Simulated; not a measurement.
# AuRu2, a composed functional: a self-consistent calculation at fixed positions

Program: an electronic-structure code (development build), plane waves with its own PAW datasets. The cell is a known structure type with other elements put in, then strained and with its atoms displaced. It was generated, and needn't be a real material.

## Input

Lengths are in Å, energies in eV and positions fractional. Keys for the starting density, mixing and convergence are left out.

```yaml
crystal:
  lattice:
    - [-0.01176, 2.837215, 2.92592]
    - [2.710969, 0.018364, 2.895795]
    - [2.742219, 2.83834, -0.012886]
  atoms:
    - { symbol: Au, position: [0.019077, 0.95717, 5.5e-05] }
    - { symbol: Ru, position: [0.199127, 0.298067, 0.234584] }
    - { symbol: Ru, position: [0.769605, 0.710912, 0.773503] }
kpoints:
  mp_grid: { grid: [3, 3, 3], shift: [0, 0, 0] }
magnetization:
  spin_polarized: false
scf:
  occupations: { method: methfessel_paxton, width: 0.031 }
hamiltonian:
  pseudopotentials: { kind: paw }
  xc: { exchange: pbesol, correlation: pbesol, exx: { coeff: 0.299 } }
basis:
  ecutwfc: 420
```

## Result

The hybrid ran on the mesh above. Its free energy and density were then corrected to a 6×6×6 mesh, by adding the change that a PBEsol run showed between the two meshes.

- Free energy: -24725.7832 eV per cell, -8241.9277 eV per atom (its zero depends on the PAW datasets)
- Valence electrons: 51
- k-points at the start of the run: 14
- Spin: not polarised

Electrons near each atom are the smooth valence density's integral over a sphere (radii in Å: Au 1.40, Ru 1.40). The spheres may overlap, only waves up to 11 Å⁻¹ are summed, and the values aren't ionic charges.

| Atom | Electrons |
|---|---|
| Au 1 | 19.04 |
| Ru 2 | 15.80 |
| Ru 3 | 15.61 |

Long-wave Fourier components of the smooth valence density, as its integral over the cell times exp(-iG·r), in electrons:

| h k l | d, Å | Re | Im |
|---|---|---|---|
| 0 0 1 | 3.278 | 15.0 | -0.06 |
| 1 0 0 | 3.275 | 16.9 | -1.04 |
| 1 1 1 | 3.257 | 10.8 | 1.77 |
| 0 1 0 | 3.229 | 6.30 | 3.43 |
| 1 1 0 | 2.917 | -7.42 | 0.39 |
| 1 0 1 | 2.829 | -6.11 | -2.58 |
| 0 1 1 | 2.732 | -7.01 | 3.78 |
| 2 1 1 | 2.037 | 18.5 | 1.81 |
| 0 1 -1 | 2.025 | 17.7 | 1.86 |
| 1 0 -1 | 2.010 | 18.5 | 0.58 |
| 1 2 1 | 1.979 | 17.3 | 2.98 |
| 1 1 2 | 1.972 | 17.8 | 1.22 |
| 1 -1 0 | 1.958 | 15.9 | -1.31 |
| 2 1 0 | 1.752 | 3.82 | -0.09 |

This state isn't known to be the ground state.
